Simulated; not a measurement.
# Ba2Hg2Ge2Se7S, r2SCAN: a self-consistent calculation at fixed positions

Program: an electronic-structure code (development build), plane waves with its own PAW datasets. The cell is a crystal's, with a point defect. It was generated, and needn't be a real material.

## Input

Lengths are in Å, energies in eV and positions fractional. Keys for the starting density, mixing and convergence are left out.

```yaml
crystal:
  lattice:
    - [-11.136535, -0.045698, -0.014321]
    - [-0.018145, -5.524984, 3.468362]
    - [0.026651, 5.415799, 3.288154]
  atoms:
    - { symbol: Ba, position: [0.004667, 0.005607, 0.002977] }
    - { symbol: Ba, position: [0.500695, 0.006233, 0.99904] }
    - { symbol: Hg, position: [0.741546, 0.59533, 0.260854] }
    - { symbol: Hg, position: [0.248182, 0.268804, 0.609976] }
    - { symbol: Ge, position: [0.747981, 0.261295, 0.69728] }
    - { symbol: Ge, position: [0.251636, 0.697102, 0.263936] }
    - { symbol: Se, position: [0.417268, 0.9251, 0.464827] }
    - { symbol: Se, position: [0.586615, 0.469721, 0.926702] }
    - { symbol: Se, position: [0.081202, 0.931993, 0.467017] }
    - { symbol: Se, position: [0.917555, 0.474936, 0.928484] }
    - { symbol: Se, position: [0.754754, 0.88767, 0.690226] }
    - { symbol: S, position: [0.247688, 0.696142, 0.900848] }
    - { symbol: Se, position: [0.755009, 0.18194, 0.311875] }
    - { symbol: Se, position: [0.246387, 0.300423, 0.176915] }
kpoints:
  mp_grid: { grid: [2, 3, 3], shift: [0.5, 0.0, 0.5] }
magnetization:
  spin_polarized: false
scf:
  occupations: { method: fermi_dirac }
  lower_state_search: "off"
hamiltonian:
  pseudopotentials: { kind: paw }
  xc: r2scan
basis:
  ecutwfc: 500
```

## Result

- Free energy: -87456.3738 eV per cell, -6246.8838 eV per atom (its zero depends on the PAW datasets)
- Energy extrapolated to zero smearing: -87456.3737 eV per cell
- Valence electrons: 206
- k-points at the start of the run: 9
- Spin: not polarised

Electrons near each atom are the smooth valence density's integral over a sphere (radii in Å: Ba 1.40, Hg 1.40, Ge 1.40, Se 1.40, S 1.32). The spheres may overlap, only waves up to 11 Å⁻¹ are summed, and the values aren't ionic charges.

| Atom | Electrons |
|---|---|
| Ba 1 | 7.34 |
| Ba 2 | 7.32 |
| Hg 3 | 18.62 |
| Hg 4 | 18.50 |
| Ge 5 | 13.19 |
| Ge 6 | 13.08 |
| Se 7 | 15.07 |
| Se 8 | 15.12 |
| Se 9 | 15.05 |
| Se 10 | 15.04 |
| Se 11 | 15.10 |
| S 12 | 5.32 |
| Se 13 | 15.14 |
| Se 14 | 15.05 |

Long-wave Fourier components of the smooth valence density, as its integral over the cell times exp(-iG·r), in electrons:

| h k l | d, Å | Re | Im |
|---|---|---|---|
| 1 0 0 | 11.136 | 0.60 | 10.0 |
| 0 1 0 | 5.832 | 1.25 | -13.9 |
| 0 0 1 | 5.664 | -8.17 | -10.3 |
| 2 0 0 | 5.568 | -63.6 | -1.97 |
| 0 1 -1 | 5.468 | -55.4 | -8.10 |
| 1 1 0 | 5.171 | 1.34 | -14.1 |
| 1 -1 0 | 5.162 | 0.96 | -11.9 |
| 1 0 -1 | 5.062 | 14.6 | 13.8 |
| 1 0 1 | 5.035 | -14.6 | 15.1 |
| 1 1 -1 | 4.924 | 10.3 | 4.42 |
| 1 -1 1 | 4.892 | -8.23 | 1.44 |
| 2 1 0 | 4.031 | 17.8 | 24.4 |
| 2 -1 0 | 4.023 | 19.8 | -19.9 |
| 2 0 -1 | 3.984 | 27.4 | -18.8 |

This state isn't known to be the ground state.
